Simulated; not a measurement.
# CoO2H2, a composed functional: a self-consistent calculation at fixed positions

Program: an electronic-structure code (development build), plane waves with its own PAW datasets. The cell is strained, with displaced atoms. It was generated, and needn't be a real material.

## Input

Lengths are in Å, energies in eV and positions fractional. Keys for the starting density, mixing and convergence are left out.

```yaml
crystal:
  lattice:
    - [3.073468, 0.012008, -0.004166]
    - [-1.526334, 2.645708, 0.002334]
    - [-0.006084, 0.000424, 4.484794]
  atoms:
    - { symbol: Co, position: [0.997599, 0.998859, 0.005242], spin: 3.0 }
    - { symbol: O, position: [0.293435, 0.650512, 0.250101], spin: 0.0 }
    - { symbol: O, position: [0.689853, 0.324701, 0.776319], spin: 0.0 }
    - { symbol: H, position: [0.297516, 0.651053, 0.422428], spin: 0.0 }
    - { symbol: H, position: [0.64396, 0.333843, 0.580686], spin: 0.0 }
kpoints:
  mp_grid: { grid: [7, 7, 4], shift: [0, 0, 0] }
magnetization:
  spin_polarized: true
scf:
  occupations: { method: fermi_dirac }
hamiltonian:
  pseudopotentials: { kind: paw }
  xc:
    exchange: pbe
    correlation: pbe
    exx: { coeff: 0.25, omega: 0.162 }
basis:
  ecutwfc: 420
```

## Result

- Free energy: -6289.7905 eV per cell, -1257.9581 eV per atom (its zero depends on the PAW datasets)
- Energy extrapolated to zero smearing: -6289.7905 eV per cell
- Valence electrons: 31
- k-points at the start of the run: 99
- Spin: collinear
- Total spin moment of the cell: about 3.0 μB

Electrons near each atom are the smooth valence density's integral over a sphere (radii in Å: Co 1.39, O 0.95, H 0.66). The spheres may overlap, only waves up to 11 Å⁻¹ are summed, and the values aren't ionic charges. The spin moments are the program's own, from other spheres that don't overlap.

| Atom | Electrons | Spin moment, μB |
|---|---|---|
| Co 1 | 16.69 | 2.59 |
| O 2 | 6.15 | 0.03 |
| O 3 | 6.04 | 0.04 |
| H 4 | 1.75 | 0.00 |
| H 5 | 1.29 | 0.00 |

Long-wave Fourier components of the smooth valence density, as the integral over the cell of the density times exp(-iG·r), in electrons:

| h k l | d, Å | Re | Im |
|---|---|---|---|
| 0 0 1 | 4.485 | 14.1 | -0.56 |
| 1 0 0 | 2.668 | 8.67 | -0.08 |
| 0 1 0 | 2.652 | 6.86 | -0.24 |
| 1 -1 0 | 2.650 | 5.88 | 0.20 |
| 1 0 -1 | 2.295 | 18.0 | 1.54 |
| 1 0 1 | 2.291 | 3.60 | 0.04 |
| 1 -1 -1 | 2.284 | 4.71 | 0.04 |
| 0 1 1 | 2.283 | 17.3 | -0.27 |
| 0 1 -1 | 2.282 | 4.25 | -0.65 |
| 1 -1 1 | 2.279 | 16.5 | -0.74 |
| 0 0 2 | 2.242 | 3.79 | 0.50 |
| 1 0 -2 | 1.719 | 9.87 | 1.07 |
| 1 0 2 | 1.715 | 9.57 | -0.46 |
| 1 -1 -2 | 1.714 | 11.0 | 1.00 |

This state isn't known to be the ground state. A hybrid can settle in a wrong state on a partly filled d or f shell, so these values are doubtful.
